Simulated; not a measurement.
# Cd2Sb2Sr2, PBE: a self-consistent calculation at fixed positions

Program: an electronic-structure code (development build), plane waves with its own PAW datasets. The cell is a known structure type with other elements put in, then strained and with its atoms displaced. It was generated, and needn't be a real material.

## Input

Lengths are in Å, energies in eV and positions fractional. Keys for the starting density, mixing and convergence are left out.

```yaml
crystal:
  lattice:
    - [2.277231, 3.92034, 0.035935]
    - [-2.416673, 4.000847, -0.041677]
    - [0.139055, -0.005939, 8.74786]
  atoms:
    - { symbol: Cd, position: [0.99285, 0.000946, 0.010668] }
    - { symbol: Cd, position: [0.996087, 0.992367, 0.505152] }
    - { symbol: Sb, position: [0.339677, 0.33047, 0.744722] }
    - { symbol: Sb, position: [0.65355, 0.67704, 0.246794] }
    - { symbol: Sr, position: [0.340539, 0.334222, 0.239794] }
    - { symbol: Sr, position: [0.669415, 0.653702, 0.751112] }
kpoints:
  mp_grid: { grid: [5, 5, 2], shift: [0.5, 0.5, 0.0] }
magnetization:
  spin_polarized: false
scf:
  occupations: { method: fermi_dirac }
  lower_state_search: "off"
hamiltonian:
  pseudopotentials: { kind: paw }
  xc: pbe
basis:
  ecutwfc: 420
```

## Result

- Free energy: -36563.7821 eV per cell, -6093.9637 eV per atom (its zero depends on the PAW datasets)
- Energy extrapolated to zero smearing: -36563.7313 eV per cell
- Valence electrons: 90
- k-points at the start of the run: 26
- Spin: not polarised

Electrons near each atom are the smooth valence density's integral over a sphere (radii in Å: Cd 1.40, Sb 1.40, Sr 1.40). The spheres may overlap, only waves up to 11 Å⁻¹ are summed, and the values aren't ionic charges.

| Atom | Electrons |
|---|---|
| Cd 1 | 18.67 |
| Cd 2 | 18.64 |
| Sb 3 | 13.40 |
| Sb 4 | 13.40 |
| Sr 5 | 8.43 |
| Sr 6 | 8.43 |

Long-wave Fourier components of the smooth valence density, as its integral over the cell times exp(-iG·r), in electrons:

| h k l | d, Å | Re | Im |
|---|---|---|---|
| 0 0 1 | 8.744 | 0.42 | -0.64 |
| 0 0 2 | 4.372 | -3.83 | -5.23 |
| 0 1 0 | 4.098 | 14.8 | 0.65 |
| 1 0 0 | 3.975 | 13.1 | 1.03 |
| 1 1 0 | 3.959 | 15.4 | 1.74 |
| 0 1 -1 | 3.752 | -8.93 | 0.73 |
| 0 1 1 | 3.671 | 8.60 | -1.94 |
| 1 0 1 | 3.656 | 7.35 | 0.65 |
| 1 1 -1 | 3.607 | 7.82 | -0.28 |
| 1 1 1 | 3.606 | -8.05 | -1.11 |
| 1 0 -1 | 3.582 | -7.67 | 0.35 |
| 0 1 -2 | 3.034 | 41.0 | 2.49 |
| 1 0 2 | 2.982 | 40.4 | -0.90 |
| 0 1 2 | 2.948 | 38.7 | -1.44 |

This state isn't known to be the ground state.
